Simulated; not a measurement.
# DyPd3B, a composed functional: a self-consistent calculation at fixed positions

Program: an electronic-structure code (development build), plane waves with its own PAW datasets. The cell is strained, with displaced atoms. It was generated, and needn't be a real material.

## Input

Lengths are in Å, energies in eV and positions fractional. Keys for the starting density, mixing and convergence are left out.

```yaml
crystal:
  lattice:
    - [4.213583, -0.016785, -0.159703]
    - [-0.016785, 4.178736, -0.051472]
    - [-0.159703, -0.051472, 4.113413]
  atoms:
    - { symbol: Dy, position: [0.984624, 0.998175, 0.990523] }
    - { symbol: Pd, position: [0.000818, 0.479062, 0.533462] }
    - { symbol: Pd, position: [0.465846, 0.986818, 0.496046] }
    - { symbol: Pd, position: [0.522983, 0.522068, 0.991663] }
    - { symbol: B, position: [0.470802, 0.490993, 0.483217] }
kpoints:
  mp_grid: { grid: [4, 4, 5], shift: [0.5, 0.0, 0.0] }
magnetization:
  spin_polarized: false
scf:
  occupations: { method: fermi_dirac }
  lower_state_search: "off"
hamiltonian:
  pseudopotentials: { kind: paw }
  xc: { exchange: slater, correlation: lyp }
basis:
  ecutwfc: 420
```

## Result

- Free energy: -30820.5457 eV per cell, -6164.1091 eV per atom (its zero depends on the PAW datasets)
- Energy extrapolated to zero smearing: -30820.1179 eV per cell
- Valence electrons: 77
- k-points at the start of the run: 40
- Spin: not polarised

Electrons near each atom are the smooth valence density's integral over a sphere (radii in Å: Dy 1.40, Pd 1.40, B 1.15). The spheres may overlap, only waves up to 11 Å⁻¹ are summed, and the values aren't ionic charges.

| Atom | Electrons |
|---|---|
| Dy 1 | 18.08 |
| Pd 2 | 17.63 |
| Pd 3 | 17.63 |
| Pd 4 | 17.66 |
| B 5 | 3.38 |

Long-wave Fourier components of the smooth valence density, as its integral over the cell times exp(-iG·r), in electrons:

| h k l | d, Å | Re | Im |
|---|---|---|---|
| 1 0 0 | 4.204 | -0.40 | 0.05 |
| 0 1 0 | 4.178 | -0.61 | 1.34 |
| 0 0 1 | 4.103 | -0.53 | 4.03 |
| 1 0 -1 | 3.056 | 2.67 | 2.72 |
| 1 -1 0 | 2.977 | 2.51 | 1.25 |
| 0 1 -1 | 2.965 | 1.90 | 4.70 |
| 1 1 0 | 2.949 | 2.36 | -6.33 |
| 0 1 1 | 2.891 | 2.33 | -0.03 |
| 1 0 1 | 2.830 | 2.04 | 8.29 |
| 1 1 -1 | 2.481 | 37.6 | 3.01 |
| 1 -1 -1 | 2.453 | 38.5 | 1.40 |
| 1 -1 1 | 2.369 | 36.4 | 0.01 |
| 1 1 1 | 2.317 | 35.5 | 1.45 |
| 2 0 0 | 2.102 | 32.1 | 2.92 |

This state isn't known to be the ground state.
